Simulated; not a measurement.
# RbBr6W, PBE with spin-orbit coupling: a self-consistent calculation at fixed positions

Program: an electronic-structure code (development build), plane waves with its own PAW datasets. The cell is a crystal's, with a point defect. It was generated, and needn't be a real material.

## Input

Lengths are in Å, energies in eV and positions fractional. Keys for the starting density, mixing and convergence are left out.

```yaml
crystal:
  lattice:
    - [-0.008358, 4.855387, 5.057636]
    - [5.489805, -0.228154, 5.277432]
    - [5.242004, 4.827382, 0.019648]
  atoms:
    - { symbol: Rb, position: [0.766752, 0.777714, 0.744963] }
    - { symbol: Br, position: [0.748529, 0.235081, 0.246202] }
    - { symbol: Br, position: [0.247512, 0.789498, 0.239859] }
    - { symbol: Br, position: [0.232357, 0.735731, 0.767962] }
    - { symbol: Br, position: [0.783239, 0.27486, 0.731232] }
    - { symbol: Br, position: [0.250906, 0.238103, 0.778969] }
    - { symbol: Br, position: [0.754254, 0.77641, 0.226204] }
    - { symbol: W, position: [0.015819, 0.005197, 0.980032] }
kpoints:
  mp_grid: { grid: [3, 3, 3], shift: [0.5, 0.0, 0.5] }
magnetization:
  noncollinear: true
  spin_orbit: true
scf:
  occupations: { method: cold, width: 0.059 }
hamiltonian:
  pseudopotentials: { kind: paw_fr }
  xc: pbe
total_charge: 2
basis:
  ecutwfc: 420
```

## Result

- Free energy: -30390.1251 eV per cell, -3798.7656 eV per atom (its zero depends on the PAW datasets)
- Energy extrapolated to zero smearing: -30390.1231 eV per cell
- Valence electrons: 63
- k-points at the start of the run: 14
- Spin: spinor wavefunctions, with every site's spin moment under 0.01 μB

Electrons near each atom are the smooth valence density's integral over a sphere (radii in Å: Rb 1.40, Br 1.40, W 1.40). The spheres may overlap, only waves up to 11 Å⁻¹ are summed, and the values aren't ionic charges.

| Atom | Electrons |
|---|---|
| Rb 1 | 7.42 |
| Br 2 | 5.86 |
| Br 3 | 5.97 |
| Br 4 | 5.90 |
| Br 5 | 5.97 |
| Br 6 | 5.97 |
| Br 7 | 5.93 |
| W 8 | 12.11 |

Long-wave Fourier components of the smooth valence density, as its integral over the cell times exp(-iG·r), in electrons:

| h k l | d, Å | Re | Im |
|---|---|---|---|
| 0 1 0 | 6.216 | 14.7 | 6.45 |
| 1 0 0 | 5.876 | 14.0 | 5.68 |
| 1 1 1 | 5.853 | 9.93 | -6.79 |
| 0 0 1 | 5.843 | 13.3 | 8.15 |
| 0 1 1 | 5.361 | 14.3 | -0.30 |
| 1 1 0 | 5.151 | 13.9 | -0.39 |
| 1 0 1 | 4.948 | 13.8 | 0.66 |
| 1 2 1 | 3.799 | 5.37 | -6.27 |
| 1 -1 0 | 3.727 | 6.35 | -0.54 |
| 0 1 -1 | 3.638 | 6.57 | 0.94 |
| 1 0 -1 | 3.635 | 5.96 | -4.74 |
| 1 1 2 | 3.552 | 5.87 | -0.37 |
| 2 1 1 | 3.503 | 6.11 | 1.31 |
| 0 2 1 | 3.296 | 7.11 | -4.37 |

A later search on this cell and these settings reached a state 2.8 meV per atom lower, so the state above isn't the ground state.
